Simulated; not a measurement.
# SbI4, a composed functional: a self-consistent calculation at fixed positions

Program: an electronic-structure code (development build), plane waves with its own PAW datasets. The cell is a known structure type with other elements put in, then strained and with its atoms displaced. It was generated, and needn't be a real material.

## Input

Lengths are in Å, energies in eV and positions fractional. Keys for the starting density, mixing and convergence are left out.

```yaml
crystal:
  lattice:
    - [6.011568, 0.003953, -0.003089]
    - [0.003953, 6.004231, -0.010868]
    - [-0.003089, -0.010868, 6.015367]
  atoms:
    - { symbol: Sb, position: [0.002114, 0.010112, 0.953021] }
    - { symbol: I, position: [0.311237, 0.273697, 0.246613] }
    - { symbol: I, position: [0.743147, 0.780152, 0.312692] }
    - { symbol: I, position: [0.243151, 0.707214, 0.727825] }
    - { symbol: I, position: [0.769264, 0.260919, 0.788158] }
kpoints:
  mp_grid: { grid: [2, 2, 2], shift: [0, 0, 0] }
magnetization:
  spin_polarized: false
scf:
  occupations: { method: fermi_dirac, width: 0.0326 }
hamiltonian:
  pseudopotentials: { kind: paw }
  xc:
    exchange: pbe
    correlation: pbe
    exx: { coeff: 0.437, omega: 0.229 }
basis:
  ecutwfc: 420
```

## Result

The hybrid ran on the mesh above. Its free energy and density were then corrected to a 3×3×3 mesh, by adding the change that a PBE run showed between the two meshes.

- Free energy: -36574.6712 eV per cell, -7314.9342 eV per atom (its zero depends on the PAW datasets)
- Valence electrons: 83
- k-points at the start of the run: 8
- Spin: not polarised

Electrons near each atom are the smooth valence density's integral over a sphere (radii in Å: Sb 1.40, I 1.40). The spheres may overlap, only waves up to 11 Å⁻¹ are summed, and the values aren't ionic charges.

| Atom | Electrons |
|---|---|
| Sb 1 | 13.19 |
| I 2 | 15.03 |
| I 3 | 15.03 |
| I 4 | 15.07 |
| I 5 | 15.30 |

Long-wave Fourier components of the smooth valence density, as its integral over the cell times exp(-iG·r), in electrons:

| h k l | d, Å | Re | Im |
|---|---|---|---|
| 0 0 1 | 6.015 | 8.18 | 3.89 |
| 1 0 0 | 6.012 | 8.88 | 0.68 |
| 0 1 0 | 6.004 | 8.32 | -1.28 |
| 0 1 -1 | 4.257 | 10.3 | -9.19 |
| 1 0 -1 | 4.254 | 10.4 | -11.1 |
| 1 1 0 | 4.251 | 11.8 | 9.08 |
| 1 0 1 | 4.250 | 11.1 | 10.0 |
| 1 -1 0 | 4.245 | 10.5 | 4.10 |
| 0 1 1 | 4.242 | 8.91 | -11.8 |
| 1 1 -1 | 3.477 | 8.50 | -46.7 |
| 1 -1 1 | 3.472 | 0.69 | -41.0 |
| 1 1 1 | 3.466 | 20.7 | 42.2 |
| 1 -1 -1 | 3.466 | 7.72 | 39.6 |
| 0 0 2 | 3.008 | -28.5 | 13.5 |

This state isn't known to be the ground state.
